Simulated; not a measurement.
# Cu3SbSe4, r2SCAN with spin-orbit coupling: a self-consistent calculation at fixed positions

Program: an electronic-structure code (development build), plane waves with its own PAW datasets. The cell is strained, with displaced atoms. It was generated, and needn't be a real material.

## Input

Lengths are in Å, energies in eV and positions fractional. Keys for the starting density, mixing and convergence are left out.

```yaml
crystal:
  lattice:
    - [-0.011549, 5.813135, -0.020326]
    - [5.746745, -0.011549, -0.02358]
    - [2.891091, 2.921044, -5.80679]
  atoms:
    - { symbol: Cu, position: [0.513435, 0.50985, 0.006627] }
    - { symbol: Sb, position: [0.977385, 0.988787, 0.015871] }
    - { symbol: Se, position: [0.605753, 0.604131, 0.262459] }
    - { symbol: Se, position: [0.410141, 0.881848, 0.717104] }
    - { symbol: Se, position: [0.123704, 0.137427, 0.233215] }
    - { symbol: Se, position: [0.866151, 0.370984, 0.731013] }
    - { symbol: Cu, position: [0.762794, 0.259167, 0.492976] }
    - { symbol: Cu, position: [0.259556, 0.744185, 0.511493] }
kpoints:
  mp_grid: { grid: [4, 4, 3], shift: [0.5, 0.5, 0.5] }
magnetization:
  noncollinear: true
  spin_orbit: true
scf:
  occupations: { method: fermi_dirac }
hamiltonian:
  pseudopotentials: { kind: paw_fr }
  xc: r2scan
basis:
  ecutwfc: 500
```

## Result

- Free energy: -48277.6288 eV per cell, -6034.7036 eV per atom (its zero depends on the PAW datasets)
- Energy extrapolated to zero smearing: -48277.5957 eV per cell
- Valence electrons: 136
- k-points at the start of the run: 24
- Spin: spinor wavefunctions, with every site's spin moment under 0.01 μB

Electrons near each atom are the smooth valence density's integral over a sphere (radii in Å: Cu 1.40, Sb 1.40, Se 1.40). The spheres may overlap, only waves up to 11 Å⁻¹ are summed, and the values aren't ionic charges.

| Atom | Electrons |
|---|---|
| Cu 1 | 18.40 |
| Sb 2 | 13.06 |
| Se 3 | 15.14 |
| Se 4 | 15.04 |
| Se 5 | 15.09 |
| Se 6 | 15.09 |
| Cu 7 | 18.56 |
| Cu 8 | 18.40 |

Long-wave Fourier components of the smooth valence density, as the integral over the cell of the density times exp(-iG·r), in electrons:

| h k l | d, Å | Re | Im |
|---|---|---|---|
| 0 0 1 | 5.785 | -9.22 | -1.69 |
| 1 0 1 | 5.209 | -4.32 | -0.12 |
| 1 0 0 | 5.180 | -8.37 | 4.82 |
| 0 1 1 | 5.163 | -5.90 | 1.45 |
| 0 1 0 | 5.130 | -8.09 | -0.85 |
| 1 -1 0 | 4.095 | -5.39 | 5.19 |
| 1 1 1 | 4.079 | -5.87 | 0.40 |
| 1 1 2 | 3.350 | 46.5 | 39.0 |
| 1 -1 -1 | 3.344 | 59.9 | 46.0 |
| 1 -1 1 | 3.341 | 58.2 | -49.5 |
| 1 1 0 | 3.317 | 54.5 | -48.1 |
| 1 0 2 | 3.224 | -9.68 | -0.54 |
| 0 1 2 | 3.214 | -3.79 | -0.97 |
| 1 0 -1 | 3.203 | -2.15 | 2.84 |

This state isn't known to be the ground state.
